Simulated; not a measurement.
# Se8In8, r2SCAN: a self-consistent calculation at fixed positions

Program: an electronic-structure code (development build), plane waves with its own PAW datasets. The cell is a slab in vacuum. It was generated, and needn't be a real material.

## Input

Lengths are in Å, energies in eV and positions fractional. Keys for the starting density, mixing and convergence are left out.

```yaml
crystal:
  lattice:
    - [11.107987, 0.0, 0.0]
    - [-0.267636, 4.642782, 0.0]
    - [0.0, 0.0, 24.05271676]
  atoms:
    - { symbol: Se, position: [0.135053, 0.513524, 0.46439678] }
    - { symbol: Se, position: [0.092004, 0.575221, 0.64660957] }
    - { symbol: Se, position: [0.82596, 0.444445, 0.46557419] }
    - { symbol: Se, position: [0.820523, 0.515038, 0.63387021] }
    - { symbol: Se, position: [0.298769, 0.912092, 0.38250873] }
    - { symbol: Se, position: [0.302081, 0.9618, 0.56001853] }
    - { symbol: Se, position: [0.697153, 0.042704, 0.35339043] }
    - { symbol: Se, position: [0.672709, 0.034654, 0.55746983] }
    - { symbol: In, position: [0.375298, 0.382936, 0.45911298] }
    - { symbol: In, position: [0.354839, 0.385858, 0.6298046] }
    - { symbol: In, position: [0.603362, 0.61339, 0.47223926] }
    - { symbol: In, position: [0.57152, 0.561803, 0.63530307] }
    - { symbol: In, position: [0.118503, 0.122479, 0.3802704] }
    - { symbol: In, position: [0.112863, 0.098186, 0.54956826] }
    - { symbol: In, position: [0.847207, 0.918676, 0.39079806] }
    - { symbol: In, position: [0.86193, 0.856955, 0.56161365] }
kpoints:
  mp_grid: { grid: [2, 4, 1], shift: [0.0, 0.5, 0.0] }
magnetization:
  spin_polarized: false
scf:
  occupations: { method: fermi_dirac, width: 0.0116 }
  lower_state_search: "off"
hamiltonian:
  pseudopotentials: { kind: paw }
  xc: r2scan
efield:
  axis: 3
  dipole_correction: true
basis:
  ecutwfc: 500
```

## Result

- Free energy: -88717.2051 eV per cell, -5544.8253 eV per atom (its zero depends on the PAW datasets)
- Energy extrapolated to zero smearing: -88717.2051 eV per cell
- Valence electrons: 232
- k-points at the start of the run: 4
- Spin: not polarised

Electrons near each atom are the smooth valence density's integral over a sphere (radii in Å: Se 1.40, In 1.40). The spheres may overlap, only waves up to 11 Å⁻¹ are summed, and the values aren't ionic charges.

| Atom | Electrons |
|---|---|
| Se 1 | 14.97 |
| Se 2 | 14.72 |
| Se 3 | 14.96 |
| Se 4 | 15.02 |
| Se 5 | 15.11 |
| Se 6 | 15.21 |
| Se 7 | 15.45 |
| Se 8 | 15.10 |
| In 9 | 11.29 |
| In 10 | 11.44 |
| In 11 | 11.32 |
| In 12 | 11.39 |
| In 13 | 11.53 |
| In 14 | 11.51 |
| In 15 | 11.88 |
| In 16 | 11.66 |

Long-wave Fourier components of the smooth valence density, as its integral over the cell times exp(-iG·r), in electrons:

| h k l | d, Å | Re | Im |
|---|---|---|---|
| 0 0 1 | 24.053 | -188 | 11.0 |
| 0 0 2 | 12.026 | 84.8 | -13.4 |
| 1 0 0 | 11.090 | 11.5 | 4.16 |
| 1 0 1 | 10.071 | -8.33 | -2.00 |
| 1 0 -1 | 10.071 | -9.97 | -2.05 |
| 1 0 2 | 8.153 | 5.72 | 0.20 |
| 1 0 -2 | 8.153 | 1.40 | -4.29 |
| 0 0 3 | 8.018 | 13.7 | 5.95 |
| 1 0 3 | 6.497 | -5.80 | -2.24 |
| 1 0 -3 | 6.497 | 9.32 | 9.09 |
| 0 0 4 | 6.013 | -56.5 | 4.24 |
| 2 0 0 | 5.545 | -51.2 | -6.41 |
| 2 0 1 | 5.403 | 41.1 | 17.3 |
| 2 0 -1 | 5.403 | 42.9 | -10.0 |

This state isn't known to be the ground state.
